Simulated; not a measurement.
# In2Br6, r2SCAN: a self-consistent calculation at fixed positions

Program: an electronic-structure code (development build), plane waves with its own PAW datasets. The cell is a known structure type with other elements put in, at an estimated volume. It was generated, and needn't be a real material.

## Input

Lengths are in Å, energies in eV and positions fractional. Keys for the starting density, mixing and convergence are left out.

```yaml
crystal:
  lattice:
    - [3.34974, 5.790747, 0.0]
    - [3.34974, -5.790747, 0.0]
    - [2.194578, 0.0, -6.193516]
  atoms:
    - { symbol: In, position: [0.16643, 0.83357, 0.5] }
    - { symbol: In, position: [0.83357, 0.16643, 0.5] }
    - { symbol: Br, position: [0.57835, 0.93139, 0.2605] }
    - { symbol: Br, position: [0.06861, 0.42165, 0.7395] }
    - { symbol: Br, position: [0.42165, 0.06861, 0.7395] }
    - { symbol: Br, position: [0.93139, 0.57835, 0.2605] }
    - { symbol: Br, position: [0.77688, 0.77688, 0.74341] }
    - { symbol: Br, position: [0.22312, 0.22312, 0.25659] }
kpoints:
  mp_grid: { grid: [3, 3, 3], shift: [0.0, 0.0, 0.5] }
magnetization:
  spin_polarized: false
scf:
  occupations: { method: fermi_dirac, width: 0.0264 }
  lower_state_search: "off"
hamiltonian:
  pseudopotentials: { kind: paw }
  xc: r2scan
basis:
  ecutwfc: 500
```

## Result

- Free energy: -27988.7225 eV per cell, -3498.5903 eV per atom (its zero depends on the PAW datasets)
- Energy extrapolated to zero smearing: -27988.7225 eV per cell
- Valence electrons: 68
- k-points at the start of the run: 10
- Spin: not polarised

Electrons near each atom are the smooth valence density's integral over a sphere (radii in Å: In 1.40, Br 1.40). The spheres may overlap, only waves up to 11 Å⁻¹ are summed, and the values aren't ionic charges.

| Atom | Electrons |
|---|---|
| In 1 | 11.41 |
| In 2 | 11.41 |
| Br 3 | 6.14 |
| Br 4 | 6.14 |
| Br 5 | 6.14 |
| Br 6 | 6.14 |
| Br 7 | 6.14 |
| Br 8 | 6.14 |

Long-wave Fourier components of the smooth valence density, as its integral over the cell times exp(-iG·r), in electrons:

| h k l | d, Å | Re | Im |
|---|---|---|---|
| 0 0 1 | 6.194 | -24.0 | 0.00 |
| 1 -1 0 | 5.791 | -12.9 | 0.00 |
| 0 1 0 | 5.544 | 12.7 | 0.00 |
| 1 0 0 | 5.544 | 12.7 | 0.00 |
| 0 1 1 | 4.907 | -11.1 | 0.00 |
| 1 0 1 | 4.907 | -11.1 | 0.00 |
| 1 -1 1 | 4.230 | 9.64 | 0.00 |
| 1 -1 -1 | 4.230 | 9.64 | 0.00 |
| 0 1 -1 | 3.635 | -7.91 | 0.00 |
| 1 0 -1 | 3.635 | -7.91 | 0.00 |
| 1 -2 0 | 3.294 | -15.3 | 0.00 |
| 2 -1 0 | 3.294 | -15.3 | 0.00 |
| 1 1 1 | 3.293 | -16.3 | 0.00 |
| 1 1 0 | 3.157 | -2.79 | 0.00 |

This state isn't known to be the ground state.
